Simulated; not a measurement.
# Cl4Nb2S4, PBEsol: a self-consistent calculation at fixed positions

Program: an electronic-structure code (development build), plane waves with its own PAW datasets. The cell matches entry 1522781 of the Crystallography Open Database, at 1.017 times its volume per atom.

## Input

Lengths are in Å, energies in eV and positions fractional. Keys for the starting density, mixing and convergence are left out.

```yaml
crystal:
  lattice:
    - [6.31246, 0.0, 0.0]
    - [3.15623, -5.575939, 0.0]
    - [2.418302, 0.0, -6.280224]
  atoms:
    - { symbol: Cl, position: [0.4291, 0.5846, 0.2347] }
    - { symbol: Cl, position: [0.9863, 0.5846, 0.7653] }
    - { symbol: Cl, position: [0.5709, 0.4154, 0.7653] }
    - { symbol: Cl, position: [0.0137, 0.4154, 0.2347] }
    - { symbol: Nb, position: [0.1295, 0.741, 0.0] }
    - { symbol: Nb, position: [0.8705, 0.259, 0.0] }
    - { symbol: S, position: [0.8532, 0.0, 0.3242] }
    - { symbol: S, position: [0.1468, 0.0, 0.6758] }
    - { symbol: S, position: [0.6559, 0.0, 0.1477] }
    - { symbol: S, position: [0.3441, 0.0, 0.8523] }
kpoints:
  mp_grid: { grid: [4, 3, 3], shift: [0.5, 0.5, 0.0] }
magnetization:
  spin_polarized: false
scf:
  occupations: { method: fermi_dirac, width: 0.0401 }
  lower_state_search: "off"
hamiltonian:
  pseudopotentials: { kind: paw }
  xc: pbesol
basis:
  ecutwfc: 420
```

## Result

- Free energy: -16784.4514 eV per cell, -1678.4451 eV per atom (its zero depends on the PAW datasets)
- Energy extrapolated to zero smearing: -16784.4514 eV per cell
- Valence electrons: 78
- k-points at the start of the run: 18
- Spin: not polarised

Electrons near each atom are the smooth valence density's integral over a sphere (radii in Å: Cl 1.28, Nb 1.40, S 1.32). The spheres may overlap, only waves up to 11 Å⁻¹ are summed, and the values aren't ionic charges.

| Atom | Electrons |
|---|---|
| Cl 1 | 6.20 |
| Cl 2 | 6.20 |
| Cl 3 | 6.20 |
| Cl 4 | 6.20 |
| Nb 5 | 11.38 |
| Nb 6 | 11.38 |
| S 7 | 5.51 |
| S 8 | 5.51 |
| S 9 | 5.52 |
| S 10 | 5.52 |

Long-wave Fourier components of the smooth valence density, as its integral over the cell times exp(-iG·r), in electrons:

| h k l | d, Å | Re | Im |
|---|---|---|---|
| 0 0 1 | 6.280 | 25.5 | 0.00 |
| 0 1 0 | 5.576 | -2.33 | 0.00 |
| 1 0 0 | 5.209 | 15.3 | 0.00 |
| 1 1 0 | 5.209 | 15.3 | 0.00 |
| 1 0 1 | 4.835 | 14.7 | 0.00 |
| 1 1 1 | 4.835 | 14.7 | 0.00 |
| 0 1 1 | 4.170 | -1.22 | 0.00 |
| 0 1 -1 | 4.170 | -1.22 | 0.00 |
| 1 0 -1 | 3.500 | 2.63 | 0.00 |
| 1 1 -1 | 3.500 | 2.63 | 0.00 |
| 1 0 2 | 3.171 | 8.30 | 0.00 |
| 1 1 2 | 3.171 | 8.30 | 0.00 |
| 1 2 0 | 3.144 | -12.0 | 0.00 |
| 1 -1 0 | 3.144 | -12.0 | 0.00 |

This state isn't known to be the ground state.
